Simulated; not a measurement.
# NaCoZr2F11, PBEsol: a self-consistent calculation at fixed positions

Program: an electronic-structure code (development build), plane waves with its own PAW datasets. The cell is a known structure type with other elements put in, then strained and with its atoms displaced. It was generated, and needn't be a real material.

## Input

Lengths are in Å, energies in eV and positions fractional. Keys for the starting density, mixing and convergence are left out.

```yaml
crystal:
  lattice:
    - [4.469573, 3.316908, -0.037119]
    - [4.473642, -3.322396, -0.005261]
    - [3.418695, 0.030923, -6.901751]
  atoms:
    - { symbol: Na, position: [0.995557, 0.99723, 0.001253] }
    - { symbol: Co, position: [0.007987, 0.002974, 0.49281] }
    - { symbol: Zr, position: [0.509865, 0.51612, 0.759021] }
    - { symbol: Zr, position: [0.49809, 0.48403, 0.238775] }
    - { symbol: F, position: [0.507103, 0.481444, 0.498289] }
    - { symbol: F, position: [0.339042, 0.665078, 0.999677] }
    - { symbol: F, position: [0.674941, 0.324999, 0.00051] }
    - { symbol: F, position: [0.235039, 0.248668, 0.353536] }
    - { symbol: F, position: [0.754419, 0.749048, 0.64556] }
    - { symbol: F, position: [0.258519, 0.285354, 0.886914] }
    - { symbol: F, position: [0.730322, 0.742672, 0.108112] }
    - { symbol: F, position: [0.218885, 0.830638, 0.679554] }
    - { symbol: F, position: [0.187794, 0.785901, 0.303398] }
    - { symbol: F, position: [0.78515, 0.18587, 0.309766] }
    - { symbol: F, position: [0.821325, 0.209725, 0.68635] }
kpoints:
  mp_grid: { grid: [4, 4, 3], shift: [0.5, 0.0, 0.5] }
magnetization:
  spin_polarized: false
scf:
  occupations: { method: fermi_dirac }
  lower_state_search: "off"
hamiltonian:
  pseudopotentials: { kind: paw }
  xc: pbesol
basis:
  ecutwfc: 420
```

## Result

- Free energy: -23647.0415 eV per cell, -1576.4694 eV per atom (its zero depends on the PAW datasets)
- Energy extrapolated to zero smearing: -23646.9348 eV per cell
- Valence electrons: 127
- k-points at the start of the run: 24
- Spin: not polarised

Electrons near each atom are the smooth valence density's integral over a sphere (radii in Å: Na 1.40, Co 1.39, Zr 1.40, F 0.96). The spheres may overlap, only waves up to 11 Å⁻¹ are summed, and the values aren't ionic charges.

| Atom | Electrons |
|---|---|
| Na 1 | 8.51 |
| Co 2 | 16.83 |
| Zr 3 | 10.57 |
| Zr 4 | 10.56 |
| F 5 | 6.78 |
| F 6 | 6.77 |
| F 7 | 6.76 |
| F 8 | 6.75 |
| F 9 | 6.76 |
| F 10 | 6.74 |
| F 11 | 6.74 |
| F 12 | 6.72 |
| F 13 | 6.72 |
| F 14 | 6.74 |
| F 15 | 6.71 |

Long-wave Fourier components of the smooth valence density, as its integral over the cell times exp(-iG·r), in electrons:

| h k l | d, Å | Re | Im |
|---|---|---|---|
| 0 0 1 | 6.885 | -7.43 | -1.04 |
| 0 1 0 | 5.121 | -0.29 | -1.19 |
| 1 0 0 | 5.094 | 0.02 | 0.27 |
| 1 0 1 | 4.827 | -14.2 | 0.51 |
| 0 1 1 | 4.802 | -15.2 | 0.42 |
| 1 1 1 | 4.423 | -5.97 | 0.63 |
| 1 1 0 | 3.998 | 54.1 | -1.52 |
| 0 1 -1 | 3.649 | -9.08 | 2.01 |
| 1 0 -1 | 3.619 | -9.33 | 1.62 |
| 1 1 2 | 3.496 | 4.18 | 0.79 |
| 0 0 2 | 3.443 | 6.97 | -0.04 |
| 1 0 2 | 3.342 | 37.1 | 1.61 |
| 1 -1 0 | 3.320 | 37.1 | 0.63 |
| 0 1 2 | 3.319 | 37.8 | -1.02 |

This state isn't known to be the ground state.
